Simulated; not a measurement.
# RuSe4Cu2Ge, BLYP with spin-orbit coupling: a self-consistent calculation at fixed positions

Program: an electronic-structure code (development build), plane waves with its own PAW datasets. The cell is a known structure type with other elements put in, then strained and with its atoms displaced. It was generated, and needn't be a real material.

## Input

Lengths are in Å, energies in eV and positions fractional. Keys for the starting density, mixing and convergence are left out.

```yaml
crystal:
  lattice:
    - [0.004033, 5.672732, -0.069519]
    - [5.629233, 0.004033, -0.014191]
    - [2.830663, 2.907111, -5.630837]
  atoms:
    - { symbol: Ru, position: [0.035481, 0.055669, 0.999985] }
    - { symbol: Se, position: [0.352793, 0.35604, 0.752091] }
    - { symbol: Se, position: [0.538368, 0.16733, 0.27321] }
    - { symbol: Se, position: [0.915201, 0.846646, 0.706147] }
    - { symbol: Se, position: [0.16324, 0.641092, 0.180985] }
    - { symbol: Cu, position: [0.781126, 0.306154, 0.456955] }
    - { symbol: Cu, position: [0.249431, 0.79827, 0.486914] }
    - { symbol: Ge, position: [0.54861, 0.513305, 0.98104] }
kpoints:
  mp_grid: { grid: [4, 4, 3], shift: [0.0, 0.0, 0.0] }
magnetization:
  noncollinear: true
  spin_orbit: true
scf:
  occupations: { method: fermi_dirac, width: 0.0191 }
hamiltonian:
  pseudopotentials: { kind: paw_fr }
  xc: blyp
total_charge: -2
basis:
  ecutwfc: 420
```

## Result

- Free energy: -45365.3817 eV per cell, -5670.6727 eV per atom (its zero depends on the PAW datasets)
- Energy extrapolated to zero smearing: -45365.3775 eV per cell
- Valence electrons: 134
- k-points at the start of the run: 26
- Spin: spinor wavefunctions, with every site's spin moment under 0.01 μB

Electrons near each atom are the smooth valence density's integral over a sphere (radii in Å: Ru 1.40, Se 1.40, Cu 1.40, Ge 1.40). The spheres may overlap, only waves up to 11 Å⁻¹ are summed, and the values aren't ionic charges.

| Atom | Electrons |
|---|---|
| Ru 1 | 15.66 |
| Se 2 | 15.84 |
| Se 3 | 15.59 |
| Se 4 | 15.70 |
| Se 5 | 15.35 |
| Cu 6 | 18.55 |
| Cu 7 | 19.34 |
| Ge 8 | 13.55 |

Long-wave Fourier components of the smooth valence density, as its integral over the cell times exp(-iG·r), in electrons:

| h k l | d, Å | Re | Im |
|---|---|---|---|
| 0 0 1 | 5.588 | -8.02 | -3.65 |
| 1 0 1 | 5.108 | -0.55 | 1.57 |
| 0 1 1 | 5.037 | -10.9 | -1.43 |
| 0 1 0 | 5.017 | -2.72 | -4.14 |
| 1 0 0 | 5.008 | 2.36 | -12.2 |
| 1 1 1 | 3.998 | -10.2 | -4.29 |
| 1 -1 0 | 3.993 | -5.86 | -20.9 |
| 1 1 2 | 3.284 | 62.5 | -52.2 |
| 1 -1 1 | 3.270 | 39.5 | 55.3 |
| 1 -1 -1 | 3.228 | 45.5 | -36.7 |
| 1 1 0 | 3.220 | 43.9 | 22.3 |
| 1 0 2 | 3.149 | -2.22 | -7.32 |
| 0 1 2 | 3.114 | 19.6 | 3.28 |
| 0 1 -1 | 3.099 | -0.73 | -0.97 |

This state isn't known to be the ground state.
